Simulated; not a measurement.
# As4K4Pd2, a composed functional: a self-consistent calculation at fixed positions

Program: an electronic-structure code (development build), plane waves with its own PAW datasets. The cell is a known structure type with other elements put in, at an estimated volume. It was generated, and needn't be a real material.

## Input

Lengths are in Å, energies in eV and positions fractional. Keys for the starting density, mixing and convergence are left out.

```yaml
crystal:
  lattice:
    - [6.556974, 0.0, 0.0]
    - [3.278487, -7.169853, 0.0]
    - [0.0, 0.0, -6.087513]
  atoms:
    - { symbol: As, position: [0.2822, 0.7764, 0.75] }
    - { symbol: As, position: [0.7178, 0.2236, 0.25] }
    - { symbol: As, position: [0.0586, 0.2236, 0.25] }
    - { symbol: As, position: [0.9414, 0.7764, 0.75] }
    - { symbol: K, position: [0.4194, 0.1612, 0.75] }
    - { symbol: K, position: [0.5806, 0.8388, 0.25] }
    - { symbol: Pd, position: [0.0, 0.0, 0.0] }
    - { symbol: Pd, position: [0.0, 0.0, 0.5] }
    - { symbol: K, position: [0.7118, 0.5764, 0.75] }
    - { symbol: K, position: [0.2882, 0.4236, 0.25] }
kpoints:
  mp_grid: { grid: [2, 2, 2], shift: [0, 0, 0] }
magnetization:
  spin_polarized: false
scf:
  occupations: { method: fermi_dirac }
hamiltonian:
  pseudopotentials: { kind: paw }
  xc:
    exchange: pbe
    correlation: pbe
    exx: [{ coeff: 0.245, omega: 0.613 }, { coeff: 0.096 }]
basis:
  ecutwfc: 420
```

## Result

The hybrid ran on the mesh above. Its free energy and density were then corrected to a 3×3×3 mesh, by adding the change that a PBE run showed between the two meshes.

- Free energy: -39535.3134 eV per cell, -3953.5313 eV per atom (its zero depends on the PAW datasets)
- Valence electrons: 132
- k-points at the start of the run: 6
- Spin: not polarised

Electrons near each atom are the smooth valence density's integral over a sphere (radii in Å: As 1.40, K 1.40, Pd 1.40). The spheres may overlap, only waves up to 11 Å⁻¹ are summed, and the values aren't ionic charges.

| Atom | Electrons |
|---|---|
| As 1 | 14.39 |
| As 2 | 14.39 |
| As 3 | 14.39 |
| As 4 | 14.39 |
| K 5 | 7.82 |
| K 6 | 7.82 |
| Pd 7 | 17.48 |
| Pd 8 | 17.48 |
| K 9 | 8.04 |
| K 10 | 8.04 |

Long-wave Fourier components of the smooth valence density, as its integral over the cell times exp(-iG·r), in electrons:

| h k l | d, Å | Re | Im |
|---|---|---|---|
| 0 1 0 | 7.170 | 37.0 | 0.00 |
| 1 0 0 | 5.963 | 35.3 | 0.00 |
| 1 1 0 | 5.963 | 35.3 | 0.00 |
| 0 1 1 | 4.641 | -44.2 | 0.00 |
| 0 1 -1 | 4.641 | 44.2 | 0.00 |
| 1 0 1 | 4.260 | 8.61 | 0.00 |
| 1 0 -1 | 4.260 | -8.61 | 0.00 |
| 1 1 1 | 4.260 | -8.61 | 0.00 |
| 1 1 -1 | 4.260 | 8.61 | 0.00 |
| 1 2 0 | 3.862 | 23.3 | 0.00 |
| 1 -1 0 | 3.862 | 23.3 | 0.00 |
| 0 2 0 | 3.585 | -14.4 | 0.00 |
| 2 1 0 | 3.279 | 22.8 | 0.00 |
| 1 2 1 | 3.261 | -36.2 | 0.00 |

This state isn't known to be the ground state.
